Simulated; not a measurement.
# Sn8Ni2Li2, PBE: a self-consistent calculation at fixed positions

Program: an electronic-structure code (development build), plane waves with its own PAW datasets. The cell is a known structure type with other elements put in, then strained and with its atoms displaced. It was generated, and needn't be a real material.

## Input

Lengths are in Å, energies in eV and positions fractional. Keys for the starting density, mixing and convergence are left out.

```yaml
crystal:
  lattice:
    - [0.045062, 6.452629, -0.001171]
    - [6.547508, 0.045062, 0.094004]
    - [3.217053, 3.249833, -5.358434]
  atoms:
    - { symbol: Sn, position: [0.699956, 0.529617, 0.267493] }
    - { symbol: Sn, position: [0.511721, 0.02989, 0.267446] }
    - { symbol: Sn, position: [0.024068, 0.20563, 0.277187] }
    - { symbol: Sn, position: [0.195895, 0.702657, 0.283277] }
    - { symbol: Sn, position: [0.7955, 0.297544, 0.732349] }
    - { symbol: Sn, position: [0.981913, 0.793664, 0.717472] }
    - { symbol: Sn, position: [0.477565, 0.972163, 0.7082] }
    - { symbol: Sn, position: [0.299417, 0.467881, 0.722302] }
    - { symbol: Ni, position: [0.247853, 0.253302, 0.502005] }
    - { symbol: Ni, position: [0.7445, 0.744186, 0.504294] }
    - { symbol: Li, position: [0.997853, 0.999307, 0.000213] }
    - { symbol: Li, position: [0.498373, 0.509101, 0.989211] }
kpoints:
  mp_grid: { grid: [3, 3, 4], shift: [0.0, 0.0, 0.5] }
magnetization:
  spin_polarized: false
scf:
  occupations: { method: fermi_dirac }
  lower_state_search: "off"
hamiltonian:
  pseudopotentials: { kind: paw }
  xc: pbe
basis:
  ecutwfc: 420
```

## Result

- Free energy: -60283.1402 eV per cell, -5023.5950 eV per atom (its zero depends on the PAW datasets)
- Energy extrapolated to zero smearing: -60283.0476 eV per cell
- Valence electrons: 154
- k-points at the start of the run: 18
- Spin: not polarised

Electrons near each atom are the smooth valence density's integral over a sphere (radii in Å: Sn 1.40, Ni 1.38, Li 1.40). The spheres may overlap, only waves up to 11 Å⁻¹ are summed, and the values aren't ionic charges.

| Atom | Electrons |
|---|---|
| Sn 1 | 12.34 |
| Sn 2 | 12.37 |
| Sn 3 | 12.33 |
| Sn 4 | 12.36 |
| Sn 5 | 12.35 |
| Sn 6 | 12.35 |
| Sn 7 | 12.35 |
| Sn 8 | 12.37 |
| Ni 9 | 17.76 |
| Ni 10 | 17.74 |
| Li 11 | 2.94 |
| Li 12 | 2.98 |

Long-wave Fourier components of the smooth valence density, as its integral over the cell times exp(-iG·r), in electrons:

| h k l | d, Å | Re | Im |
|---|---|---|---|
| 0 1 0 | 5.672 | -1.37 | -0.17 |
| 1 0 1 | 5.541 | -0.58 | 1.86 |
| 1 0 0 | 5.538 | -0.41 | -1.02 |
| 0 1 1 | 5.528 | -0.12 | -1.88 |
| 0 0 1 | 5.403 | -43.3 | 0.50 |
| 1 1 1 | 4.627 | 12.5 | 0.37 |
| 1 -1 0 | 4.563 | 12.4 | -1.00 |
| 1 1 0 | 3.550 | -23.0 | -1.11 |
| 1 -1 1 | 3.522 | -22.5 | 0.08 |
| 1 1 2 | 3.480 | -21.2 | 4.57 |
| 1 -1 -1 | 3.451 | -20.4 | -0.85 |
| 0 2 1 | 3.272 | 0.77 | -0.96 |
| 2 0 1 | 3.226 | 2.10 | -0.12 |
| 0 1 -1 | 3.195 | 0.02 | -0.66 |

This state isn't known to be the ground state.
